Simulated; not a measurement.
# O8W2Mn2, PBE: a self-consistent calculation at fixed positions

Program: an electronic-structure code (development build), plane waves with its own PAW datasets. The cell is a slab in vacuum. It was generated, and needn't be a real material.

## Input

Lengths are in Å, energies in eV and positions fractional. Keys for the starting density, mixing and convergence are left out.

```yaml
crystal:
  lattice:
    - [4.968801, 0.0, 0.0]
    - [0.332451, 5.465355, 0.0]
    - [0.0, 0.0, 21.29116029]
  atoms:
    - { symbol: O, position: [0.253494, 0.37257, 0.432841] }
    - { symbol: O, position: [0.755672, 0.369687, 0.60077328] }
    - { symbol: O, position: [0.747951, 0.629686, 0.48394951] }
    - { symbol: O, position: [0.254152, 0.632672, 0.54941932] }
    - { symbol: O, position: [0.222643, 0.105163, 0.56047054] }
    - { symbol: O, position: [0.793827, 0.109328, 0.47368555] }
    - { symbol: O, position: [0.793773, 0.898155, 0.58683524] }
    - { symbol: O, position: [0.21884, 0.893914, 0.44273904] }
    - { symbol: W, position: [0.001666, 0.184952, 0.39922672] }
    - { symbol: W, position: [0.003493, 0.817515, 0.51604405] }
    - { symbol: Mn, position: [0.502415, 0.685247, 0.39934203] }
    - { symbol: Mn, position: [0.509116, 0.311032, 0.51572902] }
kpoints:
  mp_grid: { grid: [4, 4, 1], shift: [0.5, 0.5, 0.0] }
magnetization:
  spin_polarized: true
scf:
  occupations: { method: fermi_dirac, width: 0.0381 }
hamiltonian:
  pseudopotentials: { kind: paw }
  xc: pbe
efield:
  axis: 3
  dipole_correction: true
basis:
  ecutwfc: 420
```

## Result

- Free energy: -33094.3684 eV per cell, -2757.8640 eV per atom (its zero depends on the PAW datasets)
- Energy extrapolated to zero smearing: -33094.3539 eV per cell
- Valence electrons: 106
- k-points at the start of the run: 8
- Spin: collinear
- Total spin moment of the cell: about 1.7 μB

Electrons near each atom are the smooth valence density's integral over a sphere (radii in Å: O 0.95, W 1.40, Mn 1.40). The spheres may overlap, only waves up to 11 Å⁻¹ are summed, and the values aren't ionic charges. The spin moments are the program's own, from other spheres that don't overlap.

| Atom | Electrons | Spin moment, μB |
|---|---|---|
| O 1 | 5.71 | 0.04 |
| O 2 | 5.12 | 1.37 |
| O 3 | 5.75 | 0.05 |
| O 4 | 5.78 | 0.02 |
| O 5 | 5.40 | 0.56 |
| O 6 | 5.77 | 0.00 |
| O 7 | 5.50 | 0.33 |
| O 8 | 5.77 | 0.04 |
| W 9 | 12.62 | -0.60 |
| W 10 | 13.89 | -0.03 |
| Mn 11 | 13.92 | 3.81 |
| Mn 12 | 14.15 | -3.36 |

Long-wave Fourier components of the smooth valence density, as its integral over the cell times exp(-iG·r), in electrons:

| h k l | d, Å | Re | Im |
|---|---|---|---|
| 0 0 1 | 21.291 | -95.4 | -9.38 |
| 0 0 2 | 10.646 | 68.1 | 13.7 |
| 0 0 3 | 7.097 | -34.7 | -10.8 |
| 0 1 0 | 5.465 | 1.27 | -0.12 |
| 0 0 4 | 5.323 | 6.28 | 2.70 |
| 0 1 1 | 5.294 | 0.01 | 0.75 |
| 0 1 -1 | 5.294 | -2.63 | -0.79 |
| 1 0 0 | 4.960 | 0.57 | 0.29 |
| 0 1 2 | 4.862 | -0.70 | -1.14 |
| 0 1 -2 | 4.862 | 3.41 | 1.63 |
| 1 0 1 | 4.830 | -5.23 | 1.88 |
| 1 0 -1 | 4.830 | 4.28 | -1.48 |
| 1 0 2 | 4.496 | 7.62 | -3.86 |
| 1 0 -2 | 4.496 | -7.04 | 1.55 |

This state isn't known to be the ground state.
